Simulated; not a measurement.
# Ga2S4K2, r2SCAN: a self-consistent calculation at fixed positions

Program: an electronic-structure code (development build), plane waves with its own PAW datasets. The cell is disordered. It was generated, and needn't be a real material.

## Input

Lengths are in Å, energies in eV and positions fractional. Keys for the starting density, mixing and convergence are left out.

```yaml
crystal:
  lattice:
    - [6.84345, -0.259303, 0.76592]
    - [0.585482, 5.951359, 0.270121]
    - [0.221302, 0.073953, 5.063964]
  atoms:
    - { symbol: Ga, position: [0.141901, 0.17183, 0.291466] }
    - { symbol: Ga, position: [0.317269, 0.044516, 0.760013] }
    - { symbol: S, position: [0.557383, 0.687616, 0.832539] }
    - { symbol: S, position: [0.42114, 0.551139, 0.434709] }
    - { symbol: S, position: [0.074021, 0.754811, 0.259387] }
    - { symbol: S, position: [0.87837, 0.975632, 0.647512] }
    - { symbol: K, position: [0.989278, 0.469671, 0.799397] }
    - { symbol: K, position: [0.616941, 0.091943, 0.194188] }
kpoints:
  mp_grid: { grid: [3, 3, 4], shift: [0.0, 0.0, 0.0] }
magnetization:
  spin_polarized: false
scf:
  occupations: { method: tetrahedron }
  lower_state_search: "off"
hamiltonian:
  pseudopotentials: { kind: paw }
  xc: r2scan
basis:
  ecutwfc: 500
```

## Result

- Free energy: -14289.2427 eV per cell, -1786.1553 eV per atom (its zero depends on the PAW datasets)
- Valence electrons: 68
- k-points at the start of the run: 19
- Spin: not polarised

Electrons near each atom are the smooth valence density's integral over a sphere (radii in Å: Ga 1.40, S 1.32, K 1.40). The spheres may overlap, only waves up to 11 Å⁻¹ are summed, and the values aren't ionic charges.

| Atom | Electrons |
|---|---|
| Ga 1 | 11.75 |
| Ga 2 | 11.63 |
| S 3 | 5.05 |
| S 4 | 5.01 |
| S 5 | 5.09 |
| S 6 | 5.12 |
| K 7 | 7.89 |
| K 8 | 7.87 |

Long-wave Fourier components of the smooth valence density, as the integral over the cell of the density times exp(-iG·r), in electrons:

| h k l | d, Å | Re | Im |
|---|---|---|---|
| 1 0 0 | 6.798 | 3.55 | -13.7 |
| 0 1 0 | 5.965 | 13.9 | -7.05 |
| 0 0 1 | 5.002 | -2.61 | 1.65 |
| 1 1 0 | 4.613 | -10.5 | -9.76 |
| 1 -1 0 | 4.365 | 3.39 | -2.15 |
| 1 0 1 | 4.353 | -2.95 | 0.87 |
| 0 1 1 | 3.940 | -7.48 | -1.59 |
| 1 0 -1 | 3.768 | -1.70 | 6.69 |
| 0 1 -1 | 3.733 | 6.62 | 3.15 |
| 1 1 1 | 3.664 | 3.35 | -8.61 |
| 2 0 0 | 3.399 | 3.71 | -5.91 |
| 1 -1 1 | 3.385 | -2.29 | -8.72 |
| 1 -1 -1 | 3.200 | -13.9 | 3.93 |
| 1 1 -1 | 3.171 | -13.3 | 6.78 |

This state isn't known to be the ground state.
